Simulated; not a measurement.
# ClLuO4Bi2, PBE: a self-consistent calculation at fixed positions

Program: an electronic-structure code (development build), plane waves with its own PAW datasets. The cell matches entry 1526508 of the Crystallography Open Database, at 1.002 times its volume per atom.

## Input

Lengths are in Å, energies in eV and positions fractional. Keys for the starting density, mixing and convergence are left out.

```yaml
crystal:
  lattice:
    - [3.826101, 0.0, 0.0]
    - [0.0, 3.826101, 0.0]
    - [0.0, 0.0, 8.862719]
  atoms:
    - { symbol: Cl, position: [0.0, 0.0, 0.5] }
    - { symbol: Lu, position: [0.0, 0.0, 0.0] }
    - { symbol: O, position: [0.5, 0.0, 0.848] }
    - { symbol: O, position: [0.0, 0.5, 0.848] }
    - { symbol: O, position: [0.5, 0.0, 0.152] }
    - { symbol: O, position: [0.0, 0.5, 0.152] }
    - { symbol: Bi, position: [0.5, 0.5, 0.7193] }
    - { symbol: Bi, position: [0.5, 0.5, 0.2807] }
kpoints:
  mp_grid: { grid: [5, 5, 2], shift: [0.5, 0.5, 0.0] }
magnetization:
  spin_polarized: false
scf:
  occupations: { method: fermi_dirac }
  lower_state_search: "off"
hamiltonian:
  pseudopotentials: { kind: paw }
  xc: pbe
basis:
  ecutwfc: 420
```

## Result

- Free energy: -42880.7334 eV per cell, -5360.0917 eV per atom (its zero depends on the PAW datasets)
- Energy extrapolated to zero smearing: -42880.7333 eV per cell
- Valence electrons: 86
- k-points at the start of the run: 12
- Spin: not polarised

Electrons near each atom are the smooth valence density's integral over a sphere (radii in Å: Cl 1.28, Lu 1.40, O 0.95, Bi 1.40). The spheres may overlap, only waves up to 11 Å⁻¹ are summed, and the values aren't ionic charges.

| Atom | Electrons |
|---|---|
| Cl 1 | 6.20 |
| Lu 2 | 22.97 |
| O 3 | 5.71 |
| O 4 | 5.71 |
| O 5 | 5.71 |
| O 6 | 5.71 |
| Bi 7 | 12.76 |
| Bi 8 | 12.76 |

Long-wave Fourier components of the smooth valence density, as its integral over the cell times exp(-iG·r), in electrons:

| h k l | d, Å | Re | Im |
|---|---|---|---|
| 0 0 1 | 8.863 | 25.4 | 0.00 |
| 0 0 2 | 4.431 | -1.23 | 0.00 |
| 0 1 0 | 3.826 | 4.74 | 0.00 |
| 1 0 0 | 3.826 | 4.74 | 0.00 |
| 0 1 1 | 3.513 | 18.0 | 0.00 |
| 0 1 -1 | 3.513 | 18.0 | 0.00 |
| 1 0 1 | 3.513 | 18.0 | 0.00 |
| 1 0 -1 | 3.513 | 18.0 | 0.00 |
| 0 0 3 | 2.954 | 4.83 | 0.00 |
| 0 1 2 | 2.896 | 34.2 | 0.00 |
| 0 1 -2 | 2.896 | 34.2 | 0.00 |
| 1 0 2 | 2.896 | 34.2 | 0.00 |
| 1 0 -2 | 2.896 | 34.2 | 0.00 |
| 1 1 0 | 2.705 | 16.3 | 0.00 |

This state isn't known to be the ground state.
